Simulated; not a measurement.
# Li2Mn4O8, a composed functional: a self-consistent calculation at fixed positions

Program: an electronic-structure code (development build), plane waves with its own PAW datasets. The cell matches entry 1513962 of the Crystallography Open Database, at 1.015 times its volume per atom.

## Input

Lengths are in Å, energies in eV and positions fractional. Keys for the starting density, mixing and convergence are left out.

```yaml
crystal:
  lattice:
    - [0.0, 4.14331579, 4.14331579]
    - [4.14331579, 0.0, 4.14331579]
    - [4.14331579, 4.14331579, 0.0]
  atoms:
    - { symbol: Li, position: [0.125, 0.125, 0.125] }
    - { symbol: Li, position: [0.875, 0.875, 0.875] }
    - { symbol: Mn, position: [0.5, 0.5, 0.5] }
    - { symbol: Mn, position: [0.0, 0.5, 0.5] }
    - { symbol: Mn, position: [0.5, 0.5, 0.0] }
    - { symbol: Mn, position: [0.5, 0.0, 0.5] }
    - { symbol: O, position: [0.261, 0.261, 0.261] }
    - { symbol: O, position: [0.283, 0.739, 0.739] }
    - { symbol: O, position: [0.261, 0.261, 0.717] }
    - { symbol: O, position: [0.739, 0.283, 0.739] }
    - { symbol: O, position: [0.717, 0.261, 0.261] }
    - { symbol: O, position: [0.739, 0.739, 0.739] }
    - { symbol: O, position: [0.261, 0.717, 0.261] }
    - { symbol: O, position: [0.739, 0.739, 0.283] }
kpoints:
  mp_grid: { grid: [4, 4, 4], shift: [0.0, 0.0, 0.0] }
magnetization:
  spin_polarized: true
scf:
  occupations: { method: fermi_dirac }
hamiltonian:
  pseudopotentials: { kind: paw }
  xc:
    exchange: { pbe: { weight: 1.0, kappa: 0.553, mu: 0.1893 } }
    correlation: { pbe: 1.0 }
basis:
  ecutwfc: 420
```

## Result

- Free energy: -20466.3795 eV per cell, -1461.8842 eV per atom (its zero depends on the PAW datasets)
- Energy extrapolated to zero smearing: -20466.2882 eV per cell
- Valence electrons: 114
- k-points at the start of the run: 8
- Spin: collinear
- Total spin moment of the cell: about 10.1 μB

Electrons near each atom are the smooth valence density's integral over a sphere (radii in Å: Li 1.40, Mn 1.40, O 0.95). The spheres may overlap, only waves up to 11 Å⁻¹ are summed, and the values aren't ionic charges. The spin moments are the program's own, from other spheres that don't overlap.

| Atom | Electrons | Spin moment, μB |
|---|---|---|
| Li 1 | 3.61 | 0.01 |
| Li 2 | 3.61 | 0.01 |
| Mn 3 | 15.23 | 2.20 |
| Mn 4 | 15.23 | 2.20 |
| Mn 5 | 15.23 | 2.20 |
| Mn 6 | 15.23 | 2.20 |
| O 7 | 5.66 | 0.01 |
| O 8 | 5.66 | 0.01 |
| O 9 | 5.66 | 0.01 |
| O 10 | 5.66 | 0.01 |
| O 11 | 5.66 | 0.01 |
| O 12 | 5.66 | 0.01 |
| O 13 | 5.66 | 0.01 |
| O 14 | 5.66 | 0.01 |

Long-wave Fourier components of the smooth valence density, as its integral over the cell times exp(-iG·r), in electrons:

| h k l | d, Å | Re | Im |
|---|---|---|---|
| 0 0 1 | 4.784 | -26.2 | 0.00 |
| 0 1 0 | 4.784 | -26.2 | 0.00 |
| 1 0 0 | 4.784 | -26.2 | 0.00 |
| 1 1 1 | 4.784 | 26.2 | 0.00 |
| 0 1 -1 | 2.930 | 4.37 | 0.00 |
| 1 0 -1 | 2.930 | 4.37 | 0.00 |
| 1 1 2 | 2.930 | -4.37 | 0.00 |
| 1 2 1 | 2.930 | -4.37 | 0.00 |
| 1 -1 0 | 2.930 | 4.37 | 0.00 |
| 2 1 1 | 2.930 | -4.37 | 0.00 |
| 0 1 2 | 2.498 | -19.5 | 0.00 |
| 0 2 1 | 2.498 | -19.5 | 0.00 |
| 1 0 2 | 2.498 | -19.5 | 0.00 |
| 1 1 -1 | 2.498 | 19.5 | 0.00 |

This state isn't known to be the ground state.
